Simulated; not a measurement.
# CdNi3N, PBE0: a self-consistent calculation at fixed positions

Program: an electronic-structure code (development build), plane waves with its own PAW datasets. The cell matches entry 1563188 of the Crystallography Open Database, at 1.001 times its volume per atom.

## Input

Lengths are in Å, energies in eV and positions fractional. Keys for the starting density, mixing and convergence are left out.

```yaml
crystal:
  lattice:
    - [3.849341, 0.0, 0.0]
    - [0.0, 3.849341, 0.0]
    - [0.0, 0.0, 3.849341]
  atoms:
    - { symbol: Cd, position: [0.0, 0.0, 0.0], spin: 0.0 }
    - { symbol: Ni, position: [0.0, 0.5, 0.5], spin: 2.0 }
    - { symbol: Ni, position: [0.5, 0.0, 0.5], spin: 2.0 }
    - { symbol: Ni, position: [0.5, 0.5, 0.0], spin: 2.0 }
    - { symbol: "N", position: [0.5, 0.5, 0.5], spin: 0.0 }
kpoints:
  mp_grid: { grid: [5, 5, 5], shift: [0, 0, 0] }
magnetization:
  spin_polarized: true
scf:
  occupations: { method: fermi_dirac }
hamiltonian:
  pseudopotentials: { kind: paw }
  xc: pbe0
basis:
  ecutwfc: 420
```

## Result

- Free energy: -26155.4034 eV per cell, -5231.0807 eV per atom (its zero depends on the PAW datasets)
- Energy extrapolated to zero smearing: -26155.3940 eV per cell
- Valence electrons: 79
- k-points at the start of the run: 10
- Spin: collinear
- Total spin moment of the cell: about 1.2 μB

Electrons near each atom are the smooth valence density's integral over a sphere (radii in Å: Cd 1.40, Ni 1.38, N 1.02). The spheres may overlap, only waves up to 11 Å⁻¹ are summed, and the values aren't ionic charges. The spin moments are the program's own, from other spheres that don't overlap.

| Atom | Electrons | Spin moment, μB |
|---|---|---|
| Cd 1 | 18.99 | -0.04 |
| Ni 2 | 18.15 | 0.51 |
| Ni 3 | 18.15 | 0.51 |
| Ni 4 | 18.15 | 0.51 |
| N 5 | 5.10 | -0.21 |

Long-wave Fourier components of the smooth valence density, as its integral over the cell times exp(-iG·r), in electrons:

| h k l | d, Å | Re | Im |
|---|---|---|---|
| 0 0 1 | 3.849 | -3.48 | 0.00 |
| 0 1 0 | 3.849 | -3.48 | 0.00 |
| 1 0 0 | 3.849 | -3.48 | 0.00 |
| 0 1 1 | 2.722 | 2.59 | 0.00 |
| 0 1 -1 | 2.722 | 2.59 | 0.00 |
| 1 0 1 | 2.722 | 2.59 | 0.00 |
| 1 0 -1 | 2.722 | 2.59 | 0.00 |
| 1 1 0 | 2.722 | 2.59 | 0.00 |
| 1 -1 0 | 2.722 | 2.59 | 0.00 |
| 1 1 1 | 2.222 | 42.2 | 0.00 |
| 1 1 -1 | 2.222 | 42.2 | 0.00 |
| 1 -1 1 | 2.222 | 42.2 | 0.00 |
| 1 -1 -1 | 2.222 | 42.2 | 0.00 |
| 0 0 2 | 1.925 | 41.3 | 0.00 |

This state isn't known to be the ground state.
